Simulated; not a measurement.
# SnI3V, a composed functional: a self-consistent calculation at fixed positions

Program: an electronic-structure code (development build), plane waves with its own PAW datasets. The cell is a known structure type with other elements put in, at an estimated volume. It was generated, and needn't be a real material.

## Input

Lengths are in Å, energies in eV and positions fractional. Keys for the starting density, mixing and convergence are left out.

```yaml
crystal:
  lattice:
    - [6.35375491, 0.0, 0.0]
    - [0.0, 6.35375491, 0.0]
    - [0.0, 0.0, 6.35375491]
  atoms:
    - { symbol: Sn, position: [0.5, 0.5, 0.5] }
    - { symbol: I, position: [0.0, 0.5, 0.5] }
    - { symbol: I, position: [0.5, 0.0, 0.5] }
    - { symbol: I, position: [0.5, 0.5, 0.0] }
    - { symbol: V, position: [0.0, 0.0, 0.0] }
kpoints:
  mp_grid: { grid: [3, 3, 3], shift: [0.5, 0.5, 0.5] }
magnetization:
  spin_polarized: false
scf:
  occupations: { method: fermi_dirac }
  lower_state_search: "off"
hamiltonian:
  pseudopotentials: { kind: paw }
  xc:
    exchange: { pbe: { weight: 1.0, kappa: 0.702, mu: 0.2005 } }
    correlation: pbe
basis:
  ecutwfc: 420
```

## Result

- Free energy: -31386.2497 eV per cell, -6277.2499 eV per atom (its zero depends on the PAW datasets)
- Energy extrapolated to zero smearing: -31385.8938 eV per cell
- Valence electrons: 78
- k-points at the start of the run: 4
- Spin: not polarised

Electrons near each atom are the smooth valence density's integral over a sphere (radii in Å: Sn 1.40, I 1.40, V 1.40). The spheres may overlap, only waves up to 11 Å⁻¹ are summed, and the values aren't ionic charges.

| Atom | Electrons |
|---|---|
| Sn 1 | 11.93 |
| I 2 | 15.05 |
| I 3 | 15.05 |
| I 4 | 15.05 |
| V 5 | 11.37 |

Long-wave Fourier components of the smooth valence density, as its integral over the cell times exp(-iG·r), in electrons:

| h k l | d, Å | Re | Im |
|---|---|---|---|
| 0 0 1 | 6.354 | -15.6 | 0.00 |
| 0 1 0 | 6.354 | -15.6 | 0.00 |
| 1 0 0 | 6.354 | -15.6 | 0.00 |
| 0 1 1 | 4.493 | 7.29 | 0.00 |
| 0 1 -1 | 4.493 | 7.29 | 0.00 |
| 1 0 1 | 4.493 | 7.29 | 0.00 |
| 1 0 -1 | 4.493 | 7.29 | 0.00 |
| 1 1 0 | 4.493 | 7.29 | 0.00 |
| 1 -1 0 | 4.493 | 7.29 | 0.00 |
| 1 1 1 | 3.668 | 35.3 | 0.00 |
| 1 1 -1 | 3.668 | 35.3 | 0.00 |
| 1 -1 1 | 3.668 | 35.3 | 0.00 |
| 1 -1 -1 | 3.668 | 35.3 | 0.00 |
| 0 0 2 | 3.177 | 48.9 | 0.00 |

This state isn't known to be the ground state.
